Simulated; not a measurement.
# Pd4Ce2As2, PBE: a self-consistent calculation at fixed positions

Program: an electronic-structure code (development build), plane waves with its own PAW datasets. The cell is a known structure type with other elements put in, at an estimated volume. It was generated, and needn't be a real material.

## Input

Lengths are in Å, energies in eV and positions fractional. Keys for the starting density, mixing and convergence are left out.

```yaml
crystal:
  lattice:
    - [2.279627, 3.948428, 0.0]
    - [-2.279627, 3.948428, 0.0]
    - [0.0, 0.0, 9.062445]
  atoms:
    - { symbol: Pd, position: [0.3333, 0.3334, 0.5775] }
    - { symbol: Pd, position: [0.6666, 0.6667, 0.0775] }
    - { symbol: Pd, position: [0.3333, 0.3334, 0.9225] }
    - { symbol: Pd, position: [0.6667, 0.6667, 0.4225] }
    - { symbol: Ce, position: [0.3333, 0.3334, 0.25] }
    - { symbol: Ce, position: [0.6666, 0.6667, 0.75] }
    - { symbol: As, position: [0.0, 0.0, 0.0] }
    - { symbol: As, position: [0.0, 0.0, 0.5] }
kpoints:
  mp_grid: { grid: [5, 5, 2], shift: [0.0, 0.0, 0.0] }
magnetization:
  spin_polarized: false
scf:
  occupations: { method: fermi_dirac }
  lower_state_search: "off"
hamiltonian:
  pseudopotentials: { kind: paw }
  xc: pbe
basis:
  ecutwfc: 420
```

## Result

- Free energy: -50761.0738 eV per cell, -6345.1342 eV per atom (its zero depends on the PAW datasets)
- Energy extrapolated to zero smearing: -50760.8401 eV per cell
- Valence electrons: 126
- k-points at the start of the run: 26
- Spin: not polarised

Electrons near each atom are the smooth valence density's integral over a sphere (radii in Å: Pd 1.40, Ce 1.40, As 1.40). The spheres may overlap, only waves up to 11 Å⁻¹ are summed, and the values aren't ionic charges.

| Atom | Electrons |
|---|---|
| Pd 1 | 17.34 |
| Pd 2 | 17.34 |
| Pd 3 | 17.34 |
| Pd 4 | 17.34 |
| Ce 5 | 9.30 |
| Ce 6 | 9.30 |
| As 7 | 14.02 |
| As 8 | 14.02 |

Long-wave Fourier components of the smooth valence density, as its integral over the cell times exp(-iG·r), in electrons:

| h k l | d, Å | Re | Im |
|---|---|---|---|
| 0 0 2 | 4.531 | 42.6 | 0.00 |
| 0 1 0 | 3.948 | -11.0 | 0.01 |
| 1 0 0 | 3.948 | -11.0 | -0.01 |
| 1 1 0 | 3.948 | -11.0 | 0.00 |
| 0 1 1 | 3.620 | 11.2 | 0.00 |
| 0 1 -1 | 3.620 | -11.2 | 0.00 |
| 1 0 1 | 3.620 | 11.2 | 0.00 |
| 1 0 -1 | 3.620 | -11.2 | 0.00 |
| 1 1 1 | 3.620 | -11.2 | 0.00 |
| 1 1 -1 | 3.620 | 11.2 | -0.01 |
| 0 1 2 | 2.977 | 11.4 | 0.00 |
| 0 1 -2 | 2.977 | 11.4 | 0.00 |
| 1 0 2 | 2.977 | 11.4 | 0.00 |
| 1 0 -2 | 2.977 | 11.4 | -0.01 |

This state isn't known to be the ground state.
